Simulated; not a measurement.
# SeRb2Cl6, PBE with spin-orbit coupling: a self-consistent calculation at fixed positions

Program: an electronic-structure code (development build), plane waves with its own PAW datasets. The cell is strained, with displaced atoms. It was generated, and needn't be a real material.

## Input

Lengths are in Å, energies in eV and positions fractional. Keys for the starting density, mixing and convergence are left out.

```yaml
crystal:
  lattice:
    - [0.00046, 5.078029, 5.079451]
    - [5.081944, -0.001585, 5.081496]
    - [5.085776, 5.083905, -0.005416]
  atoms:
    - { symbol: Se, position: [0.999965, 0.993514, 0.00263] }
    - { symbol: Rb, position: [0.262311, 0.257307, 0.260001] }
    - { symbol: Rb, position: [0.747613, 0.748352, 0.757687] }
    - { symbol: Cl, position: [0.769181, 0.232809, 0.242943] }
    - { symbol: Cl, position: [0.227216, 0.766068, 0.243373] }
    - { symbol: Cl, position: [0.245964, 0.759313, 0.75975] }
    - { symbol: Cl, position: [0.765425, 0.236123, 0.747964] }
    - { symbol: Cl, position: [0.242233, 0.239595, 0.745836] }
    - { symbol: Cl, position: [0.764103, 0.760152, 0.242527] }
kpoints:
  mp_grid: { grid: [3, 3, 3], shift: [0.0, 0.0, 0.5] }
magnetization:
  noncollinear: true
  spin_orbit: true
scf:
  occupations: { method: fermi_dirac }
hamiltonian:
  pseudopotentials: { kind: paw_fr }
  xc: pbe
basis:
  ecutwfc: 420
```

## Result

- Free energy: -18492.1926 eV per cell, -2054.6881 eV per atom (its zero depends on the PAW datasets)
- Energy extrapolated to zero smearing: -18492.1926 eV per cell
- Valence electrons: 76
- k-points at the start of the run: 14
- Spin: spinor wavefunctions, with every site's spin moment under 0.01 μB

Electrons near each atom are the smooth valence density's integral over a sphere (radii in Å: Se 1.40, Rb 1.40, Cl 1.28). The spheres may overlap, only waves up to 11 Å⁻¹ are summed, and the values aren't ionic charges.

| Atom | Electrons |
|---|---|
| Se 1 | 14.79 |
| Rb 2 | 7.44 |
| Rb 3 | 7.44 |
| Cl 4 | 6.17 |
| Cl 5 | 6.18 |
| Cl 6 | 6.17 |
| Cl 7 | 6.16 |
| Cl 8 | 6.16 |
| Cl 9 | 6.18 |

Long-wave Fourier components of the smooth valence density, as the integral over the cell of the density times exp(-iG·r), in electrons:

| h k l | d, Å | Re | Im |
|---|---|---|---|
| 0 0 1 | 5.875 | 14.8 | -0.15 |
| 0 1 0 | 5.869 | 16.4 | 0.51 |
| 1 1 1 | 5.867 | 17.8 | 0.24 |
| 1 0 0 | 5.866 | 16.4 | 0.00 |
| 0 1 1 | 5.084 | 11.5 | 1.75 |
| 1 1 0 | 5.083 | 11.5 | 1.33 |
| 1 0 1 | 5.082 | 11.6 | -0.08 |
| 0 1 -1 | 3.596 | 13.1 | 1.95 |
| 1 0 -1 | 3.596 | 13.1 | 1.24 |
| 1 1 2 | 3.595 | 12.9 | -1.33 |
| 1 2 1 | 3.593 | 13.2 | -0.26 |
| 1 -1 0 | 3.592 | 13.4 | -0.42 |
| 2 1 1 | 3.591 | 13.2 | -2.31 |
| 1 1 -1 | 3.067 | 9.36 | 0.67 |

This state isn't known to be the ground state.
